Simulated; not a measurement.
# I6Sc2Cs2, HSE06: a self-consistent calculation at fixed positions

Program: an electronic-structure code (development build), plane waves with its own PAW datasets. The cell is a known structure type with other elements put in, then strained and with its atoms displaced. It was generated, and needn't be a real material.

## Input

Lengths are in Å, energies in eV and positions fractional. Keys for the starting density, mixing and convergence are left out.

```yaml
crystal:
  lattice:
    - [8.010971, -0.018502, -0.110407]
    - [-4.021509, 7.018418, -0.018336]
    - [-0.090804, -0.069839, 6.527037]
  atoms:
    - { symbol: I, position: [0.161176, 0.832458, 0.250928] }
    - { symbol: I, position: [0.324287, 0.161888, 0.750745] }
    - { symbol: I, position: [0.16018, 0.321045, 0.258565] }
    - { symbol: I, position: [0.82889, 0.157128, 0.739181] }
    - { symbol: I, position: [0.676675, 0.838859, 0.250992] }
    - { symbol: I, position: [0.835915, 0.674323, 0.74939] }
    - { symbol: Sc, position: [0.995352, 0.99171, 0.002326] }
    - { symbol: Sc, position: [0.003083, 0.992012, 0.48998] }
    - { symbol: Cs, position: [0.338628, 0.657977, 0.757845] }
    - { symbol: Cs, position: [0.66349, 0.329858, 0.266427] }
kpoints:
  mp_grid: { grid: [2, 2, 2], shift: [0, 0, 0] }
magnetization:
  spin_polarized: false
scf:
  occupations: { method: fermi_dirac }
hamiltonian:
  pseudopotentials: { kind: paw }
  xc: hse06
basis:
  ecutwfc: 420
```

## Result

The hybrid ran on the mesh above. Its free energy and density were then corrected to a 3×3×3 mesh, by adding the change that a PBE run showed between the two meshes.

- Free energy: -60742.0319 eV per cell, -6074.2032 eV per atom (its zero depends on the PAW datasets)
- Valence electrons: 142
- k-points at the start of the run: 8
- Spin: not polarised

Electrons near each atom are the smooth valence density's integral over a sphere (radii in Å: I 1.40, Sc 1.40, Cs 1.40). The spheres may overlap, only waves up to 11 Å⁻¹ are summed, and the values aren't ionic charges.

| Atom | Electrons |
|---|---|
| I 1 | 15.24 |
| I 2 | 15.23 |
| I 3 | 15.22 |
| I 4 | 15.21 |
| I 5 | 15.24 |
| I 6 | 15.23 |
| Sc 7 | 9.71 |
| Sc 8 | 9.76 |
| Cs 9 | 6.69 |
| Cs 10 | 6.69 |

Long-wave Fourier components of the smooth valence density, as its integral over the cell times exp(-iG·r), in electrons:

| h k l | d, Å | Re | Im |
|---|---|---|---|
| 0 1 0 | 7.008 | 30.6 | 0.98 |
| 1 -1 0 | 6.969 | 30.5 | -0.61 |
| 1 0 0 | 6.939 | 29.6 | 0.87 |
| 0 0 1 | 6.524 | -2.36 | -0.73 |
| 1 0 -1 | 4.837 | 12.2 | 1.25 |
| 0 1 -1 | 4.827 | -12.6 | 2.69 |
| 1 -1 -1 | 4.795 | -12.2 | -0.03 |
| 1 -1 1 | 4.731 | 12.7 | -0.59 |
| 0 1 1 | 4.725 | 12.4 | 1.20 |
| 1 0 1 | 4.673 | -13.6 | -2.45 |
| 1 -2 0 | 4.044 | -0.01 | -1.01 |
| 1 1 0 | 4.027 | 0.04 | 2.24 |
| 2 -1 0 | 4.004 | -0.07 | -1.53 |
| 0 2 0 | 3.504 | -23.7 | 0.18 |

This state isn't known to be the ground state.
